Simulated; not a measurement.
# Pd2Cl6Cs2, PBE: a self-consistent calculation at fixed positions

Program: an electronic-structure code (development build), plane waves with its own PAW datasets. The cell is a known structure type with other elements put in, then strained and with its atoms displaced. It was generated, and needn't be a real material.

## Input

Lengths are in Å, energies in eV and positions fractional. Keys for the starting density, mixing and convergence are left out.

```yaml
crystal:
  lattice:
    - [0.059991, 7.195459, -0.135816]
    - [7.954972, 0.059991, 0.025681]
    - [3.988769, 3.726691, -5.353294]
  atoms:
    - { symbol: Pd, position: [0.003714, 0.000158, 0.000374] }
    - { symbol: Pd, position: [0.504635, 0.510462, 0.98804] }
    - { symbol: Cl, position: [0.220104, 0.215099, 0.008855] }
    - { symbol: Cl, position: [0.226324, 0.784356, 0.997711] }
    - { symbol: Cl, position: [0.781884, 0.777042, 0.001579] }
    - { symbol: Cl, position: [0.782416, 0.229285, 0.002725] }
    - { symbol: Cl, position: [0.708727, 0.714729, 0.572016] }
    - { symbol: Cl, position: [0.289477, 0.283619, 0.421462] }
    - { symbol: Cs, position: [0.752973, 0.254227, 0.490682] }
    - { symbol: Cs, position: [0.249366, 0.747718, 0.500029] }
kpoints:
  mp_grid: { grid: [3, 3, 4], shift: [0.5, 0.5, 0.0] }
magnetization:
  spin_polarized: false
scf:
  occupations: { method: fermi_dirac, width: 0.0111 }
  lower_state_search: "off"
hamiltonian:
  pseudopotentials: { kind: paw }
  xc: pbe
basis:
  ecutwfc: 420
```

## Result

- Free energy: -31774.4837 eV per cell, -3177.4484 eV per atom (its zero depends on the PAW datasets)
- Energy extrapolated to zero smearing: -31774.4825 eV per cell
- Valence electrons: 96
- k-points at the start of the run: 19
- Spin: not polarised

Electrons near each atom are the smooth valence density's integral over a sphere (radii in Å: Pd 1.40, Cl 1.28, Cs 1.40). The spheres may overlap, only waves up to 11 Å⁻¹ are summed, and the values aren't ionic charges.

| Atom | Electrons |
|---|---|
| Pd 1 | 17.16 |
| Pd 2 | 17.12 |
| Cl 3 | 6.18 |
| Cl 4 | 6.20 |
| Cl 5 | 6.17 |
| Cl 6 | 6.18 |
| Cl 7 | 6.28 |
| Cl 8 | 6.23 |
| Cs 9 | 6.68 |
| Cs 10 | 6.68 |

Long-wave Fourier components of the smooth valence density, as its integral over the cell times exp(-iG·r), in electrons:

| h k l | d, Å | Re | Im |
|---|---|---|---|
| 0 1 0 | 6.382 | 1.60 | 0.97 |
| 0 1 1 | 6.338 | 0.78 | -0.38 |
| 1 0 1 | 6.056 | 1.95 | -1.32 |
| 1 0 0 | 5.848 | 1.52 | 0.00 |
| 1 1 1 | 5.377 | 30.7 | -1.21 |
| 0 0 1 | 5.295 | 31.0 | 0.15 |
| 1 -1 0 | 5.292 | 30.5 | -0.28 |
| 0 2 1 | 3.977 | 28.3 | 0.25 |
| 1 1 2 | 3.818 | 27.9 | 0.07 |
| 1 -1 1 | 3.805 | 27.7 | 0.53 |
| 1 1 0 | 3.730 | 27.6 | -2.57 |
| 1 -1 -1 | 3.684 | 27.4 | -1.00 |
| 2 0 1 | 3.595 | 26.6 | 0.81 |
| 1 2 2 | 3.339 | -5.11 | -0.40 |

This state isn't known to be the ground state.
